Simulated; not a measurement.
# Rh3BTm, PBE: a self-consistent calculation at fixed positions

Program: an electronic-structure code (development build), plane waves with its own PAW datasets. The cell is strained, with displaced atoms. It was generated, and needn't be a real material.

## Input

Lengths are in Å, energies in eV and positions fractional. Keys for the starting density, mixing and convergence are left out.

```yaml
crystal:
  lattice:
    - [4.086596, 0.024909, 0.001588]
    - [0.024909, 4.077091, -0.008498]
    - [0.001588, -0.008498, 4.019987]
  atoms:
    - { symbol: Rh, position: [0.013581, 0.54345, 0.500886], spin: 1.0 }
    - { symbol: Rh, position: [0.49272, 0.972741, 0.501493], spin: -1.0 }
    - { symbol: Rh, position: [0.563626, 0.488404, 0.002208], spin: 1.0 }
    - { symbol: B, position: [0.52467, 0.503412, 0.486489] }
    - { symbol: Tm, position: [0.02166, 0.010759, 0.010483], spin: -2.0 }
kpoints:
  mp_grid: { grid: [5, 5, 5], shift: [0.5, 0.5, 0.0] }
magnetization:
  spin_polarized: true
scf:
  occupations: { method: gaussian, width: 0.0264 }
hamiltonian:
  pseudopotentials: { kind: paw }
  xc: pbe
basis:
  ecutwfc: 420
```

## Result

- Free energy: -32278.2818 eV per cell, -6455.6564 eV per atom (its zero depends on the PAW datasets)
- Energy extrapolated to zero smearing: -32278.2802 eV per cell
- Valence electrons: 77
- k-points at the start of the run: 63
- Spin: collinear
- Total spin moment of the cell: about -1.9 μB

Electrons near each atom are the smooth valence density's integral over a sphere (radii in Å: Rh 1.40, B 1.15, Tm 1.40). The spheres may overlap, only waves up to 11 Å⁻¹ are summed, and the values aren't ionic charges. The spin moments are the program's own, from other spheres that don't overlap.

| Atom | Electrons | Spin moment, μB |
|---|---|---|
| Rh 1 | 16.69 | -0.05 |
| Rh 2 | 16.70 | -0.05 |
| Rh 3 | 16.72 | -0.05 |
| B 4 | 3.83 | 0.00 |
| Tm 5 | 21.11 | -1.67 |

Long-wave Fourier components of the smooth valence density, as its integral over the cell times exp(-iG·r), in electrons:

| h k l | d, Å | Re | Im |
|---|---|---|---|
| 1 0 0 | 4.086 | 4.06 | 1.22 |
| 0 1 0 | 4.077 | 3.49 | 3.65 |
| 0 0 1 | 4.020 | 3.19 | -1.36 |
| 1 1 0 | 2.904 | 6.28 | -5.31 |
| 1 -1 0 | 2.869 | 5.31 | -6.53 |
| 0 1 -1 | 2.869 | 6.07 | -5.68 |
| 1 0 1 | 2.867 | 6.83 | 2.31 |
| 1 0 -1 | 2.865 | 6.93 | 3.87 |
| 0 1 1 | 2.856 | 5.85 | -7.05 |
| 1 1 -1 | 2.357 | 36.3 | -5.13 |
| 1 1 1 | 2.351 | 35.7 | -7.45 |
| 1 -1 1 | 2.339 | 35.9 | -5.24 |
| 1 -1 -1 | 2.331 | 36.0 | -2.89 |
| 2 0 0 | 2.043 | 30.3 | -8.78 |

This state isn't known to be the ground state. An open f shell has many self-consistent states, and a run often ends in a higher one.
